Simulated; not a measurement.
# Rb2PbCd6, PBE: a self-consistent calculation at fixed positions

Program: an electronic-structure code (development build), plane waves with its own PAW datasets. The cell is a known structure type with other elements put in, at an estimated volume. It was generated, and needn't be a real material.

## Input

Lengths are in Å, energies in eV and positions fractional. Keys for the starting density, mixing and convergence are left out.

```yaml
crystal:
  lattice:
    - [0.0, 5.017004, 5.017004]
    - [5.017004, 0.0, 5.017004]
    - [5.017004, 5.017004, 0.0]
  atoms:
    - { symbol: Rb, position: [0.25, 0.25, 0.25] }
    - { symbol: Rb, position: [0.75, 0.75, 0.75] }
    - { symbol: Pb, position: [0.0, 0.0, 0.0] }
    - { symbol: Cd, position: [0.76, 0.24, 0.24] }
    - { symbol: Cd, position: [0.24, 0.76, 0.24] }
    - { symbol: Cd, position: [0.24, 0.76, 0.76] }
    - { symbol: Cd, position: [0.76, 0.24, 0.76] }
    - { symbol: Cd, position: [0.24, 0.24, 0.76] }
    - { symbol: Cd, position: [0.76, 0.76, 0.24] }
kpoints:
  mp_grid: { grid: [3, 3, 3], shift: [0.0, 0.0, 0.0] }
magnetization:
  spin_polarized: false
scf:
  occupations: { method: methfessel_paxton, width: 0.1256 }
  lower_state_search: "off"
hamiltonian:
  pseudopotentials: { kind: paw }
  xc: pbe
basis:
  ecutwfc: 420
```

## Result

- Free energy: -67959.1573 eV per cell, -7551.0175 eV per atom (its zero depends on the PAW datasets)
- Energy extrapolated to zero smearing: -67959.1584 eV per cell
- Valence electrons: 152
- k-points at the start of the run: 4
- Spin: not polarised

Electrons near each atom are the smooth valence density's integral over a sphere (radii in Å: Rb 1.40, Pb 1.40, Cd 1.40). The spheres may overlap, only waves up to 11 Å⁻¹ are summed, and the values aren't ionic charges.

| Atom | Electrons |
|---|---|
| Rb 1 | 7.51 |
| Rb 2 | 7.51 |
| Pb 3 | 13.05 |
| Cd 4 | 18.87 |
| Cd 5 | 18.87 |
| Cd 6 | 18.87 |
| Cd 7 | 18.87 |
| Cd 8 | 18.87 |
| Cd 9 | 18.87 |

Long-wave Fourier components of the smooth valence density, as its integral over the cell times exp(-iG·r), in electrons:

| h k l | d, Å | Re | Im |
|---|---|---|---|
| 0 0 1 | 5.793 | 18.1 | 0.00 |
| 0 1 0 | 5.793 | 18.1 | 0.00 |
| 1 0 0 | 5.793 | 18.1 | 0.00 |
| 1 1 1 | 5.793 | 18.1 | 0.00 |
| 0 1 1 | 5.017 | 32.4 | 0.00 |
| 1 0 1 | 5.017 | 32.4 | 0.00 |
| 1 1 0 | 5.017 | 32.4 | 0.00 |
| 0 1 -1 | 3.548 | -10.4 | 0.00 |
| 1 0 -1 | 3.548 | -10.4 | 0.00 |
| 1 1 2 | 3.548 | -10.4 | 0.00 |
| 1 2 1 | 3.548 | -10.4 | 0.00 |
| 1 -1 0 | 3.548 | -10.4 | 0.00 |
| 2 1 1 | 3.548 | -10.4 | 0.00 |
| 0 1 2 | 3.025 | 5.91 | 0.00 |

This state isn't known to be the ground state.
